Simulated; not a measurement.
# S, r2SCAN: a self-consistent calculation at fixed positions

Program: an electronic-structure code (development build), plane waves with its own PAW datasets. The system is an isolated atom, molecule or cluster in a periodic box.

## Input

Lengths are in Å, energies in eV and positions fractional. Keys for the starting density, mixing and convergence are left out.

```yaml
crystal:
  lattice:
    - [7.962675, 0.0, 0.0]
    - [0.0, 8.051048, 0.0]
    - [0.0, 0.0, 8.075466]
  atoms:
    - { symbol: S, position: [0.5, 0.5, 0.5], spin: 2.0 }
kpoints:
  mp_grid: { grid: [1, 1, 1], shift: [0.0, 0.0, 0.0] }
magnetization:
  spin_polarized: true
scf:
  occupations: { method: cold, width: 0.0127 }
hamiltonian:
  pseudopotentials: { kind: paw }
  xc: r2scan
basis:
  ecutwfc: 500
```

## Result

- Free energy: -902.8588 eV per cell, -902.8588 eV per atom (its zero depends on the PAW datasets)
- Energy extrapolated to zero smearing: -902.8588 eV per cell
- Valence electrons: 6
- k-points at the start of the run: 1 (the crystal's symmetry wasn't imposed)
- Spin: collinear
- Total spin moment of the cell: about 2.0 μB

Electrons near each atom are the smooth valence density's integral over a sphere (radii in Å: S 1.32). The spheres may overlap, only waves up to 11 Å⁻¹ are summed, and the values aren't ionic charges. The spin moments are the program's own, from other spheres that don't overlap.

| Atom | Electrons | Spin moment, μB |
|---|---|---|
| S 1 | 4.72 | 2.00 |

Long-wave Fourier components of the smooth valence density, as its integral over the cell times exp(-iG·r), in electrons:

| h k l | d, Å | Re | Im |
|---|---|---|---|
| 0 0 1 | 8.075 | -5.28 | 0.00 |
| 0 1 0 | 8.051 | -5.29 | 0.00 |
| 1 0 0 | 7.963 | -5.28 | 0.00 |
| 0 1 1 | 5.702 | 4.57 | 0.00 |
| 0 1 -1 | 5.702 | 4.76 | 0.00 |
| 1 0 1 | 5.670 | 4.56 | 0.00 |
| 1 0 -1 | 5.670 | 4.75 | 0.00 |
| 1 1 0 | 5.661 | 4.59 | 0.00 |
| 1 -1 0 | 5.661 | 4.75 | 0.00 |
| 1 1 1 | 4.636 | -3.89 | 0.00 |
| 1 1 -1 | 4.636 | -4.22 | 0.00 |
| 1 -1 1 | 4.636 | -4.19 | 0.00 |
| 1 -1 -1 | 4.636 | -4.19 | 0.00 |
| 0 0 2 | 4.038 | 3.64 | 0.00 |

This state isn't known to be the ground state.
